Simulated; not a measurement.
# Re2Ag2N8, r2SCAN: a self-consistent calculation at fixed positions

Program: an electronic-structure code (development build), plane waves with its own PAW datasets. The cell is a known structure type with other elements put in, at an estimated volume. It was generated, and needn't be a real material.

## Input

Lengths are in Å, energies in eV and positions fractional. Keys for the starting density, mixing and convergence are left out.

```yaml
crystal:
  lattice:
    - [0.0, 5.511776, 0.0]
    - [5.511776, 0.0, 0.0]
    - [2.755888, 2.755888, -6.049575]
  atoms:
    - { symbol: Re, position: [0.375, 0.125, 0.75] }
    - { symbol: Re, position: [0.625, 0.875, 0.25] }
    - { symbol: Ag, position: [0.125, 0.375, 0.25] }
    - { symbol: Ag, position: [0.875, 0.625, 0.75] }
    - { symbol: "N", position: [0.42408, 0.27248, 0.91624] }
    - { symbol: "N", position: [0.77248, 0.65968, 0.41624] }
    - { symbol: "N", position: [0.15968, 0.81128, 0.91624] }
    - { symbol: "N", position: [0.31128, 0.92408, 0.41624] }
    - { symbol: "N", position: [0.57592, 0.72752, 0.08376] }
    - { symbol: "N", position: [0.22752, 0.34032, 0.58376] }
    - { symbol: "N", position: [0.84032, 0.18872, 0.08376] }
    - { symbol: "N", position: [0.68872, 0.07592, 0.58376] }
kpoints:
  mp_grid: { grid: [4, 4, 3], shift: [0.5, 0.5, 0.0] }
magnetization:
  spin_polarized: false
scf:
  occupations: { method: fermi_dirac }
  lower_state_search: "off"
hamiltonian:
  pseudopotentials: { kind: paw }
  xc: r2scan
basis:
  ecutwfc: 500
```

## Result

- Free energy: -40029.8739 eV per cell, -3335.8228 eV per atom (its zero depends on the PAW datasets)
- Energy extrapolated to zero smearing: -40029.6509 eV per cell
- Valence electrons: 108
- k-points at the start of the run: 24
- Spin: not polarised

Electrons near each atom are the smooth valence density's integral over a sphere (radii in Å: Re 1.40, Ag 1.40, N 1.02). The spheres may overlap, only waves up to 11 Å⁻¹ are summed, and the values aren't ionic charges.

| Atom | Electrons |
|---|---|
| Re 1 | 15.35 |
| Re 2 | 15.35 |
| Ag 3 | 17.64 |
| Ag 4 | 17.64 |
| N 5 | 4.76 |
| N 6 | 4.76 |
| N 7 | 4.76 |
| N 8 | 4.76 |
| N 9 | 4.76 |
| N 10 | 4.76 |
| N 11 | 4.76 |
| N 12 | 4.76 |

Long-wave Fourier components of the smooth valence density, as its integral over the cell times exp(-iG·r), in electrons:

| h k l | d, Å | Re | Im |
|---|---|---|---|
| 0 1 0 | 5.016 | -1.31 | 0.00 |
| 0 1 1 | 5.016 | -1.31 | 0.00 |
| 1 0 0 | 5.016 | 1.31 | 0.00 |
| 1 0 1 | 5.016 | -1.31 | 0.00 |
| 1 1 0 | 3.276 | -45.4 | 0.00 |
| 1 1 2 | 3.276 | 45.4 | 0.00 |
| 1 -1 1 | 3.276 | 45.4 | 0.00 |
| 1 -1 -1 | 3.276 | -45.4 | 0.00 |
| 0 1 2 | 3.255 | 0.80 | 0.00 |
| 0 1 -1 | 3.255 | 0.80 | 0.00 |
| 1 0 2 | 3.255 | -0.80 | 0.00 |
| 1 0 -1 | 3.255 | 0.80 | 0.00 |
| 0 0 2 | 3.025 | -28.3 | 0.00 |
| 0 2 1 | 2.756 | 25.4 | 0.00 |

This state isn't known to be the ground state.
